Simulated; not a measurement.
# Pd6Yb2B2, r2SCAN +U: a self-consistent calculation at fixed positions

Program: an electronic-structure code (development build), plane waves with its own PAW datasets. The cell is strained, with displaced atoms. It was generated, and needn't be a real material.

## Input

Lengths are in Å, energies in eV and positions fractional. Keys for the starting density, mixing and convergence are left out.

```yaml
crystal:
  lattice:
    - [8.094597, 4.8e-05, -0.005304]
    - [2.4e-05, 4.043499, 0.001233]
    - [-0.002652, 0.001233, 4.047972]
  atoms:
    - { symbol: Pd, position: [0.010782, 0.494103, 0.502788] }
    - { symbol: Pd, position: [0.504914, 0.514302, 0.514837] }
    - { symbol: Pd, position: [0.251832, 0.999553, 0.503195] }
    - { symbol: Pd, position: [0.758521, 0.989911, 0.499852] }
    - { symbol: Pd, position: [0.253082, 0.504513, 0.977349] }
    - { symbol: Pd, position: [0.74385, 0.523468, 0.005992] }
    - { symbol: Yb, position: [0.012397, 0.984474, 0.019395] }
    - { symbol: Yb, position: [0.499006, 0.000431, 0.999345] }
    - { symbol: B, position: [0.258652, 0.499033, 0.503223] }
    - { symbol: B, position: [0.7509, 0.510153, 0.515133] }
kpoints:
  mp_grid: { grid: [3, 5, 5], shift: [0.0, 0.0, 0.0] }
magnetization:
  spin_polarized: false
scf:
  occupations: { method: fermi_dirac }
hamiltonian:
  pseudopotentials: { kind: paw }
  xc: r2scan
  hubbard:
    projectors: all-electron-ortho-atomic
    sites: [{ species: Yb, l: f, u_eff: 4.58 }]
basis:
  ecutwfc: 500
```

## Result

- Free energy: -69841.8510 eV per cell, -6984.1851 eV per atom (its zero depends on the PAW datasets)
- Energy extrapolated to zero smearing: -69841.7515 eV per cell
- Valence electrons: 162
- k-points at the start of the run: 38
- Spin: not polarised

Electrons near each atom are the smooth valence density's integral over a sphere (radii in Å: Pd 1.40, Yb 1.40, B 1.15). The spheres may overlap, only waves up to 11 Å⁻¹ are summed, and the values aren't ionic charges.

| Atom | Electrons |
|---|---|
| Pd 1 | 17.81 |
| Pd 2 | 17.90 |
| Pd 3 | 17.88 |
| Pd 4 | 17.82 |
| Pd 5 | 17.90 |
| Pd 6 | 17.82 |
| Yb 7 | 22.44 |
| Yb 8 | 22.45 |
| B 9 | 3.81 |
| B 10 | 3.71 |

Eigenvalues of the Hubbard occupation matrices (for one spin):

- Yb 7 4f: 0.99 0.99 0.99 0.99 0.99 0.99 1.00
- Yb 8 4f: 0.99 0.99 0.99 0.99 0.99 0.99 1.00

Long-wave Fourier components of the smooth valence density, as its integral over the cell times exp(-iG·r), in electrons:

| h k l | d, Å | Re | Im |
|---|---|---|---|
| 1 0 0 | 8.095 | -0.50 | -2.54 |
| 0 0 1 | 4.048 | 6.13 | 1.28 |
| 2 0 0 | 4.047 | 6.11 | -3.99 |
| 0 1 0 | 4.043 | 6.46 | 6.08 |
| 1 0 -1 | 3.622 | -3.81 | 2.44 |
| 1 0 1 | 3.619 | 0.87 | -4.21 |
| 1 1 0 | 3.617 | -1.19 | -0.83 |
| 1 -1 0 | 3.617 | 3.68 | -1.04 |
| 2 0 -1 | 2.864 | 12.5 | 0.07 |
| 0 1 1 | 2.862 | 12.3 | -2.18 |
| 2 1 0 | 2.861 | 12.4 | 0.97 |
| 2 -1 0 | 2.861 | 11.8 | 2.34 |
| 2 0 1 | 2.860 | 11.9 | -4.30 |
| 0 1 -1 | 2.860 | 12.1 | 6.32 |

This state isn't known to be the ground state.
